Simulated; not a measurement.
# Ca4S4, PBE: a self-consistent calculation at fixed positions

Program: an electronic-structure code (development build), plane waves with its own PAW datasets. The cell is a known structure type with other elements put in, at an estimated volume. It was generated, and needn't be a real material.

## Input

Lengths are in Å, energies in eV and positions fractional. Keys for the starting density, mixing and convergence are left out.

```yaml
crystal:
  lattice:
    - [4.629529, 0.0, 0.0]
    - [0.0, 11.240067, 0.0]
    - [0.0, 0.0, 3.929717]
  atoms:
    - { symbol: Ca, position: [0.106, 0.121, 0.25] }
    - { symbol: Ca, position: [0.894, 0.879, 0.75] }
    - { symbol: Ca, position: [0.606, 0.379, 0.75] }
    - { symbol: Ca, position: [0.394, 0.621, 0.25] }
    - { symbol: S, position: [0.503, 0.852, 0.25] }
    - { symbol: S, position: [0.497, 0.148, 0.75] }
    - { symbol: S, position: [0.003, 0.648, 0.75] }
    - { symbol: S, position: [0.997, 0.352, 0.25] }
kpoints:
  mp_grid: { grid: [4, 2, 5], shift: [0.5, 0.5, 0.0] }
magnetization:
  spin_polarized: false
scf:
  occupations: { method: gaussian, width: 0.1161 }
  lower_state_search: "off"
hamiltonian:
  pseudopotentials: { kind: paw }
  xc: pbe
basis:
  ecutwfc: 420
```

## Result

- Free energy: -10888.2749 eV per cell, -1361.0344 eV per atom (its zero depends on the PAW datasets)
- Energy extrapolated to zero smearing: -10888.2749 eV per cell
- Valence electrons: 64
- k-points at the start of the run: 6
- Spin: not polarised

Electrons near each atom are the smooth valence density's integral over a sphere (radii in Å: Ca 1.40, S 1.32). The spheres may overlap, only waves up to 11 Å⁻¹ are summed, and the values aren't ionic charges.

| Atom | Electrons |
|---|---|
| Ca 1 | 8.49 |
| Ca 2 | 8.49 |
| Ca 3 | 8.49 |
| Ca 4 | 8.49 |
| S 5 | 5.34 |
| S 6 | 5.34 |
| S 7 | 5.34 |
| S 8 | 5.34 |

Long-wave Fourier components of the smooth valence density, as its integral over the cell times exp(-iG·r), in electrons:

| h k l | d, Å | Re | Im |
|---|---|---|---|
| 0 2 0 | 5.620 | -4.29 | 0.00 |
| 1 1 0 | 4.281 | 5.78 | 0.00 |
| 1 -1 0 | 4.281 | 5.78 | 0.00 |
| 1 2 0 | 3.573 | -16.2 | 0.00 |
| 1 -2 0 | 3.573 | 16.2 | 0.00 |
| 0 2 1 | 3.220 | -12.2 | 0.00 |
| 0 2 -1 | 3.220 | 12.2 | 0.00 |
| 1 0 1 | 2.996 | -13.6 | 0.00 |
| 1 0 -1 | 2.996 | 13.6 | 0.00 |
| 1 3 0 | 2.912 | -1.87 | 0.00 |
| 1 -3 0 | 2.912 | -1.87 | 0.00 |
| 1 1 1 | 2.895 | -19.9 | 0.00 |
| 1 1 -1 | 2.895 | 19.9 | 0.00 |
| 1 -1 1 | 2.895 | 19.9 | 0.00 |

This state isn't known to be the ground state.
